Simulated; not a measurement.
# Hg2F5Cs2, r2SCAN: a self-consistent calculation at fixed positions

Program: an electronic-structure code (development build), plane waves with its own PAW datasets. The cell is a crystal's, with a point defect. It was generated, and needn't be a real material.

## Input

Lengths are in Å, energies in eV and positions fractional. Keys for the starting density, mixing and convergence are left out.

```yaml
crystal:
  lattice:
    - [4.654197, 0.231403, -4.806166]
    - [0.123234, 4.963162, -0.108169]
    - [4.88205, 0.015065, 5.034019]
  atoms:
    - { symbol: Hg, position: [0.998935, 0.994564, 0.998623] }
    - { symbol: Hg, position: [0.520647, 0.993415, 0.500261] }
    - { symbol: F, position: [0.253167, 0.015999, 0.254624] }
    - { symbol: F, position: [0.751007, 0.011288, 0.768574] }
    - { symbol: F, position: [0.504642, 0.519717, 0.475562] }
    - { symbol: F, position: [0.250119, 0.993556, 0.740225] }
    - { symbol: F, position: [0.753597, 0.976922, 0.247239] }
    - { symbol: Cs, position: [0.004996, 0.500566, 0.502972] }
    - { symbol: Cs, position: [0.485419, 0.512145, 0.984899] }
kpoints:
  mp_grid: { grid: [3, 4, 3], shift: [0.0, 0.5, 0.5] }
magnetization:
  spin_polarized: false
scf:
  occupations: { method: fermi_dirac }
  lower_state_search: "off"
hamiltonian:
  pseudopotentials: { kind: paw }
  xc: r2scan
total_charge: -1
basis:
  ecutwfc: 500
```

## Result

- Free energy: -43074.2752 eV per cell, -4786.0306 eV per atom (its zero depends on the PAW datasets)
- Energy extrapolated to zero smearing: -43074.2569 eV per cell
- Valence electrons: 94
- k-points at the start of the run: 18
- Spin: not polarised

Electrons near each atom are the smooth valence density's integral over a sphere (radii in Å: Hg 1.40, F 0.96, Cs 1.40). The spheres may overlap, only waves up to 11 Å⁻¹ are summed, and the values aren't ionic charges.

| Atom | Electrons |
|---|---|
| Hg 1 | 18.56 |
| Hg 2 | 18.36 |
| F 3 | 6.66 |
| F 4 | 6.67 |
| F 5 | 6.67 |
| F 6 | 6.66 |
| F 7 | 6.67 |
| Cs 8 | 6.69 |
| Cs 9 | 6.69 |

Long-wave Fourier components of the smooth valence density, as its integral over the cell times exp(-iG·r), in electrons:

| h k l | d, Å | Re | Im |
|---|---|---|---|
| 0 0 1 | 7.009 | -6.42 | -0.15 |
| 1 0 0 | 6.676 | -6.51 | 1.73 |
| 0 1 0 | 4.955 | 41.4 | 2.61 |
| 1 0 -1 | 4.912 | 27.9 | -1.79 |
| 1 0 1 | 4.759 | 28.1 | -0.36 |
| 1 1 0 | 4.114 | 5.66 | 1.21 |
| 0 1 1 | 4.057 | 7.18 | 0.07 |
| 0 1 -1 | 4.035 | 6.08 | -1.15 |
| 1 -1 0 | 3.856 | 7.33 | 3.40 |
| 1 1 -1 | 3.571 | 30.5 | -0.16 |
| 1 1 1 | 3.526 | 30.0 | 3.11 |
| 0 0 2 | 3.505 | 17.8 | 3.36 |
| 1 -1 -1 | 3.411 | 28.9 | 1.19 |
| 1 -1 1 | 3.346 | 28.4 | -4.05 |

This state isn't known to be the ground state.
